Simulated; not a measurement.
# GeCd, r2SCAN: a self-consistent calculation at fixed positions

Program: an electronic-structure code (development build), plane waves with its own PAW datasets. The cell is a known structure type with other elements put in, at an estimated volume. It was generated, and needn't be a real material.

## Input

Lengths are in Å, energies in eV and positions fractional. Keys for the starting density, mixing and convergence are left out.

```yaml
crystal:
  lattice:
    - [0.0, 2.896004, 2.896004]
    - [2.896004, 0.0, 2.896004]
    - [2.896004, 2.896004, 0.0]
  atoms:
    - { symbol: Ge, position: [0.0, 0.0, 0.0] }
    - { symbol: Cd, position: [0.25, 0.25, 0.25] }
kpoints:
  mp_grid: { grid: [5, 5, 5], shift: [0.0, 0.0, 0.0] }
magnetization:
  spin_polarized: false
scf:
  occupations: { method: fermi_dirac }
  lower_state_search: "off"
hamiltonian:
  pseudopotentials: { kind: paw }
  xc: r2scan
basis:
  ecutwfc: 500
```

## Result

- Free energy: -12569.6980 eV per cell, -6284.8490 eV per atom (its zero depends on the PAW datasets)
- Energy extrapolated to zero smearing: -12569.6766 eV per cell
- Valence electrons: 34
- k-points at the start of the run: 10
- Spin: not polarised

Electrons near each atom are the smooth valence density's integral over a sphere (radii in Å: Ge 1.40, Cd 1.40). The spheres may overlap, only waves up to 11 Å⁻¹ are summed, and the values aren't ionic charges.

| Atom | Electrons |
|---|---|
| Ge 1 | 12.96 |
| Cd 2 | 18.98 |

Long-wave Fourier components of the smooth valence density, as its integral over the cell times exp(-iG·r), in electrons:

| h k l | d, Å | Re | Im |
|---|---|---|---|
| 0 0 1 | 3.344 | 10.2 | -14.4 |
| 0 1 0 | 3.344 | 10.2 | -14.4 |
| 1 0 0 | 3.344 | 10.2 | -14.4 |
| 1 1 1 | 3.344 | 10.2 | 14.4 |
| 0 1 1 | 2.896 | -3.67 | 0.00 |
| 1 0 1 | 2.896 | -3.67 | 0.00 |
| 1 1 0 | 2.896 | -3.67 | 0.00 |
| 0 1 -1 | 2.048 | 16.9 | 0.00 |
| 1 0 -1 | 2.048 | 16.9 | 0.00 |
| 1 1 2 | 2.048 | 16.9 | 0.00 |
| 1 2 1 | 2.048 | 16.9 | 0.00 |
| 1 -1 0 | 2.048 | 16.9 | 0.00 |
| 2 1 1 | 2.048 | 16.9 | 0.00 |
| 0 1 2 | 1.746 | 6.47 | 7.61 |

This state isn't known to be the ground state.
